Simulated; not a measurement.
# O2NaTl, r2SCAN: a self-consistent calculation at fixed positions

Program: an electronic-structure code (development build), plane waves with its own PAW datasets. The cell is strained, with displaced atoms. It was generated, and needn't be a real material.

## Input

Lengths are in Å, energies in eV and positions fractional. Keys for the starting density, mixing and convergence are left out.

```yaml
crystal:
  lattice:
    - [1.650241, 2.881931, 0.085629]
    - [-1.61004, 2.858721, 0.070235]
    - [0.011874, -1.765809, 5.380083]
  atoms:
    - { symbol: O, position: [0.252773, 0.238383, 0.754577] }
    - { symbol: O, position: [0.780751, 0.7328, 0.261786] }
    - { symbol: Na, position: [0.483972, 0.483966, 0.51168] }
    - { symbol: Tl, position: [0.988785, 0.985395, 8.0e-06] }
kpoints:
  mp_grid: { grid: [6, 6, 4], shift: [0.5, 0.0, 0.5] }
magnetization:
  spin_polarized: false
scf:
  occupations: { method: gaussian, width: 0.0795 }
  lower_state_search: "off"
hamiltonian:
  pseudopotentials: { kind: paw }
  xc: r2scan
basis:
  ecutwfc: 500
```

## Result

- Free energy: -14083.7084 eV per cell, -3520.9271 eV per atom (its zero depends on the PAW datasets)
- Energy extrapolated to zero smearing: -14083.7084 eV per cell
- Valence electrons: 34
- k-points at the start of the run: 72
- Spin: not polarised

Electrons near each atom are the smooth valence density's integral over a sphere (radii in Å: O 0.95, Na 1.40, Tl 1.40). The spheres may overlap, only waves up to 11 Å⁻¹ are summed, and the values aren't ionic charges.

| Atom | Electrons |
|---|---|
| O 1 | 5.62 |
| O 2 | 5.59 |
| Na 3 | 8.59 |
| Tl 4 | 11.26 |

Long-wave Fourier components of the smooth valence density, as the integral over the cell of the density times exp(-iG·r), in electrons:

| h k l | d, Å | Re | Im |
|---|---|---|---|
| 0 0 1 | 5.426 | 2.08 | 0.57 |
| 1 0 0 | 2.825 | 0.73 | -0.30 |
| 1 1 -1 | 2.798 | -0.32 | -0.75 |
| 0 1 0 | 2.785 | -0.24 | -0.09 |
| 1 1 0 | 2.751 | 4.01 | 2.43 |
| 0 0 2 | 2.713 | 4.17 | -0.07 |
| 1 0 -1 | 2.662 | 4.04 | 1.97 |
| 0 1 -1 | 2.647 | 4.07 | 0.48 |
| 1 0 1 | 2.374 | 18.5 | -0.61 |
| 0 1 1 | 2.337 | 18.3 | 0.92 |
| 1 1 -2 | 2.286 | 17.5 | 3.41 |
| 1 1 1 | 2.212 | -0.43 | -0.03 |
| 0 1 -2 | 2.111 | -0.68 | -0.89 |
| 1 0 -2 | 2.109 | -1.34 | -1.05 |

This state isn't known to be the ground state.
